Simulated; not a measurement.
# GdS, PBE: a self-consistent calculation at fixed positions

Program: an electronic-structure code (development build), plane waves with its own PAW datasets. The cell is a crystal's, with a point defect. It was generated, and needn't be a real material.

## Input

Lengths are in Å, energies in eV and positions fractional. Keys for the starting density, mixing and convergence are left out.

```yaml
crystal:
  lattice:
    - [0.001578, 3.020562, 3.021303]
    - [3.01408, 0.001912, 3.020969]
    - [3.016032, 3.02218, -3.9e-05]
  atoms:
    - { symbol: Gd, position: [0.493157, 0.525113, 0.515001] }
    - { symbol: S, position: [0.947038, 0.020303, 0.040101] }
kpoints:
  mp_grid: { grid: [5, 5, 5], shift: [0.5, 0.5, 0.0] }
magnetization:
  spin_polarized: false
scf:
  occupations: { method: fermi_dirac }
  lower_state_search: "off"
hamiltonian:
  pseudopotentials: { kind: paw }
  xc: pbe
basis:
  ecutwfc: 420
```

## Result

- Free energy: -10231.4089 eV per cell, -5115.7045 eV per atom (its zero depends on the PAW datasets)
- Energy extrapolated to zero smearing: -10230.9636 eV per cell
- Valence electrons: 24
- k-points at the start of the run: 63
- Spin: not polarised

Electrons near each atom are the smooth valence density's integral over a sphere (radii in Å: Gd 1.40, S 1.32). The spheres may overlap, only waves up to 11 Å⁻¹ are summed, and the values aren't ionic charges.

| Atom | Electrons |
|---|---|
| Gd 1 | 15.77 |
| S 2 | 5.32 |

Long-wave Fourier components of the smooth valence density, as its integral over the cell times exp(-iG·r), in electrons:

| h k l | d, Å | Re | Im |
|---|---|---|---|
| 0 0 1 | 3.487 | -8.54 | 0.27 |
| 1 1 1 | 3.487 | -8.23 | 2.31 |
| 1 0 0 | 3.485 | -8.66 | 0.60 |
| 0 1 0 | 3.484 | -8.36 | 1.43 |
| 1 1 0 | 3.021 | 13.2 | -0.66 |
| 1 0 1 | 3.020 | 13.3 | -0.32 |
| 0 1 1 | 3.014 | 12.8 | -3.65 |
| 2 1 1 | 2.136 | 8.26 | -0.92 |
| 0 1 -1 | 2.136 | 8.38 | -0.34 |
| 1 1 2 | 2.135 | 8.02 | -2.50 |
| 1 0 -1 | 2.134 | 8.15 | 1.58 |
| 1 2 1 | 2.134 | 7.88 | -2.81 |
| 1 -1 0 | 2.132 | 8.13 | 1.93 |
| 2 1 2 | 1.822 | -5.14 | 1.49 |

This state isn't known to be the ground state.
